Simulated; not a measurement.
# Lu2Au2Ge2, PBEsol: a self-consistent calculation at fixed positions

Program: an electronic-structure code (development build), plane waves with its own PAW datasets. The cell is a known structure type with other elements put in, at an estimated volume. It was generated, and needn't be a real material.

## Input

Lengths are in Å, energies in eV and positions fractional. Keys for the starting density, mixing and convergence are left out.

```yaml
crystal:
  lattice:
    - [4.400948, 0.0, 0.0]
    - [-2.200474, 3.811335, 0.0]
    - [0.0, 0.0, 7.232514]
  atoms:
    - { symbol: Lu, position: [0.0, 0.0, 0.9628] }
    - { symbol: Lu, position: [0.0, 0.0, 0.4628] }
    - { symbol: Au, position: [0.3333, 0.6667, 0.25] }
    - { symbol: Au, position: [0.6666, 0.3333, 0.75] }
    - { symbol: Ge, position: [0.3333, 0.6667, 0.6705] }
    - { symbol: Ge, position: [0.6666, 0.3333, 0.1705] }
kpoints:
  mp_grid: { grid: [5, 5, 3], shift: [0.0, 0.0, 0.0] }
magnetization:
  spin_polarized: false
scf:
  occupations: { method: fermi_dirac }
  lower_state_search: "off"
hamiltonian:
  pseudopotentials: { kind: paw }
  xc: pbesol
basis:
  ecutwfc: 420
```

## Result

- Free energy: -63748.9433 eV per cell, -10624.8239 eV per atom (its zero depends on the PAW datasets)
- Energy extrapolated to zero smearing: -63748.9216 eV per cell
- Valence electrons: 116
- k-points at the start of the run: 24
- Spin: not polarised

Electrons near each atom are the smooth valence density's integral over a sphere (radii in Å: Lu 1.40, Au 1.40, Ge 1.40). The spheres may overlap, only waves up to 11 Å⁻¹ are summed, and the values aren't ionic charges.

| Atom | Electrons |
|---|---|
| Lu 1 | 22.86 |
| Lu 2 | 22.86 |
| Au 3 | 18.05 |
| Au 4 | 18.05 |
| Ge 5 | 13.11 |
| Ge 6 | 13.11 |

Long-wave Fourier components of the smooth valence density, as its integral over the cell times exp(-iG·r), in electrons:

| h k l | d, Å | Re | Im |
|---|---|---|---|
| 0 1 0 | 3.811 | 13.8 | 0.00 |
| 1 0 0 | 3.811 | 13.8 | -0.01 |
| 1 -1 0 | 3.811 | 13.8 | -0.01 |
| 0 0 2 | 3.616 | -4.71 | -0.91 |
| 0 1 1 | 3.372 | 6.61 | -8.60 |
| 0 1 -1 | 3.372 | -6.61 | -8.60 |
| 1 0 1 | 3.372 | -6.61 | 8.59 |
| 1 0 -1 | 3.372 | 6.60 | 8.60 |
| 1 -1 1 | 3.372 | 6.61 | -8.59 |
| 1 -1 -1 | 3.372 | -6.60 | -8.60 |
| 0 1 2 | 2.623 | 43.1 | 21.7 |
| 0 1 -2 | 2.623 | 43.1 | -21.7 |
| 1 0 2 | 2.623 | 43.1 | 21.7 |
| 1 0 -2 | 2.623 | 43.1 | -21.7 |

This state isn't known to be the ground state.
